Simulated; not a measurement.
# Ta2H5, PBE: a self-consistent calculation at fixed positions

Program: an electronic-structure code (development build), plane waves with its own PAW datasets. The cell is a known structure type with other elements put in, then strained and with its atoms displaced. It was generated, and needn't be a real material.

## Input

Lengths are in Å, energies in eV and positions fractional. Keys for the starting density, mixing and convergence are left out.

```yaml
crystal:
  lattice:
    - [2.489158, 2.25621, 0.016486]
    - [2.500198, -2.268486, 0.002372]
    - [1.725633, -0.020997, -5.32266]
  atoms:
    - { symbol: Ta, position: [0.227119, 0.272035, 0.72012] }
    - { symbol: Ta, position: [0.760283, 0.82047, 0.290413] }
    - { symbol: H, position: [0.308597, 0.962076, 0.055991] }
    - { symbol: H, position: [0.955677, 0.586238, 0.96787] }
    - { symbol: H, position: [0.81262, 0.397724, 0.658415] }
    - { symbol: H, position: [0.569259, 0.196376, 0.337539] }
    - { symbol: H, position: [0.214263, 0.819162, 0.490031] }
kpoints:
  mp_grid: { grid: [6, 6, 4], shift: [0.5, 0.0, 0.0] }
magnetization:
  spin_polarized: false
scf:
  occupations: { method: fermi_dirac }
  lower_state_search: "off"
hamiltonian:
  pseudopotentials: { kind: paw }
  xc: pbe
basis:
  ecutwfc: 420
```

## Result

- Free energy: -19939.7343 eV per cell, -2848.5335 eV per atom (its zero depends on the PAW datasets)
- Energy extrapolated to zero smearing: -19939.6901 eV per cell
- Valence electrons: 31
- k-points at the start of the run: 72
- Spin: not polarised

Electrons near each atom are the smooth valence density's integral over a sphere (radii in Å: Ta 1.40, H 0.66). The spheres may overlap, only waves up to 11 Å⁻¹ are summed, and the values aren't ionic charges.

| Atom | Electrons |
|---|---|
| Ta 1 | 11.33 |
| Ta 2 | 11.42 |
| H 3 | 0.68 |
| H 4 | 0.65 |
| H 5 | 0.88 |
| H 6 | 0.94 |
| H 7 | 0.72 |

Long-wave Fourier components of the smooth valence density, as its integral over the cell times exp(-iG·r), in electrons:

| h k l | d, Å | Re | Im |
|---|---|---|---|
| 0 0 1 | 5.329 | -4.58 | -0.03 |
| 0 1 0 | 3.281 | 2.09 | -0.62 |
| 1 0 0 | 3.272 | 1.69 | -0.03 |
| 0 1 1 | 3.108 | 11.8 | -4.67 |
| 1 0 1 | 3.085 | 12.6 | 0.83 |
| 0 0 2 | 2.664 | -8.99 | 0.60 |
| 1 0 -1 | 2.564 | -9.41 | -1.91 |
| 0 1 -1 | 2.559 | -9.97 | 4.00 |
| 1 1 1 | 2.468 | 4.03 | -1.61 |
| 1 1 0 | 2.376 | -8.71 | 1.79 |
| 0 1 2 | 2.328 | -4.48 | 3.16 |
| 1 0 2 | 2.312 | -4.28 | -1.30 |
| 1 -1 0 | 2.262 | 6.18 | 1.08 |
| 1 1 2 | 2.124 | 4.48 | -2.48 |

This state isn't known to be the ground state.
